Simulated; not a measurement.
# Ge2BePbHg, r2SCAN: a self-consistent calculation at fixed positions

Program: an electronic-structure code (development build), plane waves with its own PAW datasets. The cell is a crystal's, with a point defect. It was generated, and needn't be a real material.

## Input

Lengths are in Å, energies in eV and positions fractional. Keys for the starting density, mixing and convergence are left out.

```yaml
crystal:
  lattice:
    - [-0.002489, 4.214238, 0.001919]
    - [4.202372, -0.002489, -0.000638]
    - [2.100763, 2.103402, -5.422492]
  atoms:
    - { symbol: Ge, position: [0.339422, 0.365282, 0.245516] }
    - { symbol: Ge, position: [0.557129, 0.567603, 0.775343] }
    - { symbol: Be, position: [0.993664, 0.939341, 0.043136] }
    - { symbol: Pb, position: [0.756636, 0.227508, 0.515864] }
    - { symbol: Hg, position: [0.264099, 0.775027, 0.475183] }
kpoints:
  mp_grid: { grid: [5, 5, 4], shift: [0.0, 0.0, 0.0] }
magnetization:
  spin_polarized: false
scf:
  occupations: { method: tetrahedron }
  lower_state_search: "off"
hamiltonian:
  pseudopotentials: { kind: paw }
  xc: r2scan
basis:
  ecutwfc: 500
```

## Result

- Free energy: -34440.4601 eV per cell, -6888.0920 eV per atom (its zero depends on the PAW datasets)
- Valence electrons: 64
- k-points at the start of the run: 51
- Spin: not polarised

Electrons near each atom are the smooth valence density's integral over a sphere (radii in Å: Ge 1.40, Be 1.31, Pb 1.40, Hg 1.40). The spheres may overlap, only waves up to 11 Å⁻¹ are summed, and the values aren't ionic charges.

| Atom | Electrons |
|---|---|
| Ge 1 | 13.41 |
| Ge 2 | 13.21 |
| Be 3 | 1.19 |
| Pb 4 | 12.46 |
| Hg 5 | 19.02 |

Long-wave Fourier components of the smooth valence density, as its integral over the cell times exp(-iG·r), in electrons:

| h k l | d, Å | Re | Im |
|---|---|---|---|
| 0 0 1 | 5.423 | -24.4 | -2.01 |
| 1 0 0 | 3.929 | -16.3 | -10.9 |
| 1 0 1 | 3.927 | -16.5 | 1.43 |
| 0 1 1 | 3.919 | -14.1 | -7.60 |
| 0 1 0 | 3.918 | -12.9 | 2.04 |
| 1 -1 0 | 2.978 | -0.24 | 2.55 |
| 1 1 1 | 2.974 | -2.46 | 9.76 |
| 1 0 -1 | 2.745 | 13.0 | 8.37 |
| 1 0 2 | 2.743 | 16.0 | -2.50 |
| 0 1 2 | 2.741 | 10.6 | 5.54 |
| 0 1 -1 | 2.740 | 4.18 | -1.61 |
| 0 0 2 | 2.712 | -0.15 | 4.38 |
| 1 -1 -1 | 2.611 | 18.3 | -1.37 |
| 1 -1 1 | 2.609 | 19.5 | 0.65 |

This state isn't known to be the ground state.
